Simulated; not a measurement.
# C2P6, PBE: a self-consistent calculation at fixed positions

Program: an electronic-structure code (development build), plane waves with its own PAW datasets. The cell is a known structure type with other elements put in, then strained and with its atoms displaced. It was generated, and needn't be a real material.

## Input

Lengths are in Å, energies in eV and positions fractional. Keys for the starting density, mixing and convergence are left out.

```yaml
crystal:
  lattice:
    - [4.970633, 0.064568, 0.022139]
    - [0.064568, 4.826472, 0.035828]
    - [0.022139, 0.035828, 4.870853]
  atoms:
    - { symbol: C, position: [0.012234, 0.999134, 0.000456] }
    - { symbol: C, position: [0.49281, 0.492631, 0.521507] }
    - { symbol: P, position: [0.252793, 0.002092, 0.503051] }
    - { symbol: P, position: [0.496513, 0.747065, 0.999081] }
    - { symbol: P, position: [0.753213, 0.004753, 0.510023] }
    - { symbol: P, position: [0.495055, 0.251032, 0.993165] }
    - { symbol: P, position: [0.001194, 0.504698, 0.74623] }
    - { symbol: P, position: [0.992202, 0.491741, 0.251504] }
kpoints:
  mp_grid: { grid: [4, 4, 4], shift: [0.5, 0.5, 0.0] }
magnetization:
  spin_polarized: false
scf:
  occupations: { method: fermi_dirac }
  lower_state_search: "off"
hamiltonian:
  pseudopotentials: { kind: paw }
  xc: pbe
basis:
  ecutwfc: 420
```

## Result

- Free energy: -5020.8906 eV per cell, -627.6113 eV per atom (its zero depends on the PAW datasets)
- Energy extrapolated to zero smearing: -5020.8054 eV per cell
- Valence electrons: 38
- k-points at the start of the run: 32
- Spin: not polarised

Electrons near each atom are the smooth valence density's integral over a sphere (radii in Å: C 1.06, P 1.39). The spheres may overlap, only waves up to 11 Å⁻¹ are summed, and the values aren't ionic charges.

| Atom | Electrons |
|---|---|
| C 1 | 3.11 |
| C 2 | 3.12 |
| P 3 | 4.20 |
| P 4 | 4.25 |
| P 5 | 4.19 |
| P 6 | 4.26 |
| P 7 | 4.24 |
| P 8 | 4.22 |

Long-wave Fourier components of the smooth valence density, as its integral over the cell times exp(-iG·r), in electrons:

| h k l | d, Å | Re | Im |
|---|---|---|---|
| 1 0 0 | 4.969 | 0.00 | -0.42 |
| 0 0 1 | 4.870 | -0.07 | 0.83 |
| 0 1 0 | 4.825 | -0.08 | -0.34 |
| 1 1 0 | 3.508 | 0.74 | -0.09 |
| 1 0 1 | 3.494 | 0.60 | -0.64 |
| 1 0 -1 | 3.463 | 0.53 | 0.25 |
| 0 1 1 | 3.453 | 0.63 | 0.06 |
| 1 -1 0 | 3.417 | 0.78 | -0.24 |
| 0 1 -1 | 3.403 | 0.82 | 0.39 |
| 1 1 1 | 2.869 | -0.29 | -0.06 |
| 1 1 -1 | 2.824 | 0.41 | -0.58 |
| 1 -1 -1 | 2.803 | 0.10 | -0.42 |
| 1 -1 1 | 2.792 | 0.15 | 0.11 |
| 2 0 0 | 2.485 | 5.34 | 0.15 |

This state isn't known to be the ground state.
